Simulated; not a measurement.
# Tb4Sn2Se10, PBE: a self-consistent calculation at fixed positions

Program: an electronic-structure code (development build), plane waves with its own PAW datasets. The cell is a known structure type with other elements put in, then strained and with its atoms displaced. It was generated, and needn't be a real material.

## Input

Lengths are in Å, energies in eV and positions fractional. Keys for the starting density, mixing and convergence are left out.

```yaml
crystal:
  lattice:
    - [7.969819, -0.008429, 0.007215]
    - [-0.012283, 11.640546, -0.000186]
    - [0.003558, -6.3e-05, 3.946098]
  atoms:
    - { symbol: Tb, position: [0.467237, 0.166158, 0.475119] }
    - { symbol: Tb, position: [0.512989, 0.840235, 0.517581] }
    - { symbol: Tb, position: [0.935189, 0.319467, 0.509157] }
    - { symbol: Tb, position: [0.039621, 0.680076, 0.462896] }
    - { symbol: Sn, position: [0.011411, 0.992203, 0.983541] }
    - { symbol: Sn, position: [0.509364, 0.487736, 0.978396] }
    - { symbol: Se, position: [0.837619, 0.089246, 0.520357] }
    - { symbol: Se, position: [0.173349, 0.902809, 0.451046] }
    - { symbol: Se, position: [0.301079, 0.401125, 0.483714] }
    - { symbol: Se, position: [0.652627, 0.586248, 0.544703] }
    - { symbol: Se, position: [0.181059, 0.205433, 0.053464] }
    - { symbol: Se, position: [0.836468, 0.800687, 0.02492] }
    - { symbol: Se, position: [0.658945, 0.301991, 0.962726] }
    - { symbol: Se, position: [0.315311, 0.705232, 0.977031] }
    - { symbol: Se, position: [0.501892, 0.977232, 0.97688] }
    - { symbol: Se, position: [0.995986, 0.495137, 0.999083] }
kpoints:
  mp_grid: { grid: [3, 2, 5], shift: [0.0, 0.0, 0.5] }
magnetization:
  spin_polarized: false
scf:
  occupations: { method: fermi_dirac }
  lower_state_search: "off"
hamiltonian:
  pseudopotentials: { kind: paw }
  xc: pbe
basis:
  ecutwfc: 420
```

## Result

- Free energy: -106510.5726 eV per cell, -6656.9108 eV per atom (its zero depends on the PAW datasets)
- Energy extrapolated to zero smearing: -106508.9696 eV per cell
- Valence electrons: 264
- k-points at the start of the run: 16
- Spin: not polarised

Electrons near each atom are the smooth valence density's integral over a sphere (radii in Å: Tb 1.40, Sn 1.40, Se 1.40). The spheres may overlap, only waves up to 11 Å⁻¹ are summed, and the values aren't ionic charges.

| Atom | Electrons |
|---|---|
| Tb 1 | 16.83 |
| Tb 2 | 17.06 |
| Tb 3 | 16.87 |
| Tb 4 | 16.88 |
| Sn 5 | 12.34 |
| Sn 6 | 12.37 |
| Se 7 | 15.13 |
| Se 8 | 15.22 |
| Se 9 | 14.99 |
| Se 10 | 15.15 |
| Se 11 | 15.03 |
| Se 12 | 15.09 |
| Se 13 | 15.22 |
| Se 14 | 15.05 |
| Se 15 | 15.29 |
| Se 16 | 15.04 |

Long-wave Fourier components of the smooth valence density, as its integral over the cell times exp(-iG·r), in electrons:

| h k l | d, Å | Re | Im |
|---|---|---|---|
| 0 1 0 | 11.640 | 3.16 | 0.64 |
| 1 0 0 | 7.970 | -0.13 | -3.56 |
| 1 -1 0 | 6.583 | -9.70 | -3.93 |
| 1 1 0 | 6.570 | 1.09 | -1.62 |
| 0 2 0 | 5.820 | -8.99 | 11.8 |
| 1 -2 0 | 4.705 | -9.10 | 7.59 |
| 1 2 0 | 4.696 | 1.45 | 1.25 |
| 2 0 0 | 3.985 | 38.0 | 0.53 |
| 0 0 1 | 3.946 | -10.0 | -0.14 |
| 0 3 0 | 3.880 | -1.90 | 4.99 |
| 2 -1 0 | 3.773 | 1.05 | 0.28 |
| 2 1 0 | 3.768 | 9.75 | 11.4 |
| 0 1 -1 | 3.737 | -2.56 | 7.84 |
| 0 1 1 | 3.737 | -3.24 | -1.42 |

This state isn't known to be the ground state.
